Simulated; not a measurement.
# Ta2O5, HSE06: a self-consistent calculation at fixed positions

Program: an electronic-structure code (development build), plane waves with its own PAW datasets. The cell matches entry 2102124 of the Crystallography Open Database, at 1.000 times its volume per atom.

## Input

Lengths are in Å, energies in eV and positions fractional. Keys for the starting density, mixing and convergence are left out.

```yaml
crystal:
  lattice:
    - [2.6126, 2.34955, 0.0]
    - [2.6126, -2.34955, 0.0]
    - [1.82822, 0.0, -5.56057]
  atoms:
    - { symbol: Ta, position: [0.2172, 0.2172, 0.7304] }
    - { symbol: Ta, position: [0.7828, 0.7828, 0.2696] }
    - { symbol: O, position: [0.353, 0.025, 0.066] }
    - { symbol: O, position: [0.975, 0.647, 0.934] }
    - { symbol: O, position: [0.771, 0.409, 0.677] }
    - { symbol: O, position: [0.591, 0.229, 0.323] }
    - { symbol: O, position: [0.201, 0.799, 0.5] }
kpoints:
  mp_grid: { grid: [4, 4, 2], shift: [0, 0, 0] }
magnetization:
  spin_polarized: false
scf:
  occupations: { method: cold, width: 0.0315 }
hamiltonian:
  pseudopotentials: { kind: paw }
  xc: hse06
basis:
  ecutwfc: 420
```

## Result

The hybrid ran on the mesh above. Its free energy and density were then corrected to a 5×5×3 mesh, by adding the change that a PBE run showed between the two meshes.

- Free energy: -22702.6532 eV per cell, -3243.2362 eV per atom (its zero depends on the PAW datasets)
- Valence electrons: 56
- k-points at the start of the run: 14
- Spin: not polarised

Electrons near each atom are the smooth valence density's integral over a sphere (radii in Å: Ta 1.40, O 0.95). The spheres may overlap, only waves up to 11 Å⁻¹ are summed, and the values aren't ionic charges.

| Atom | Electrons |
|---|---|
| Ta 1 | 11.94 |
| Ta 2 | 11.94 |
| O 3 | 5.80 |
| O 4 | 5.80 |
| O 5 | 6.05 |
| O 6 | 6.05 |
| O 7 | 5.86 |

Long-wave Fourier components of the smooth valence density, as its integral over the cell times exp(-iG·r), in electrons:

| h k l | d, Å | Re | Im |
|---|---|---|---|
| 0 0 1 | 5.561 | -2.65 | 0.00 |
| 0 1 0 | 3.413 | 2.86 | 0.33 |
| 1 0 0 | 3.413 | 2.86 | -0.33 |
| 0 1 1 | 3.235 | 11.0 | -5.67 |
| 1 0 1 | 3.235 | 11.0 | 5.67 |
| 0 0 2 | 2.780 | -6.35 | 0.00 |
| 0 1 -1 | 2.665 | -6.29 | 7.74 |
| 1 0 -1 | 2.665 | -6.29 | -7.74 |
| 1 1 1 | 2.587 | -1.34 | 0.00 |
| 1 1 0 | 2.482 | -7.45 | 0.00 |
| 0 1 2 | 2.425 | -1.90 | 7.62 |
| 1 0 2 | 2.425 | -1.90 | -7.62 |
| 1 -1 0 | 2.350 | -2.16 | -14.4 |
| 1 1 2 | 2.229 | -3.71 | 0.00 |

This state isn't known to be the ground state.
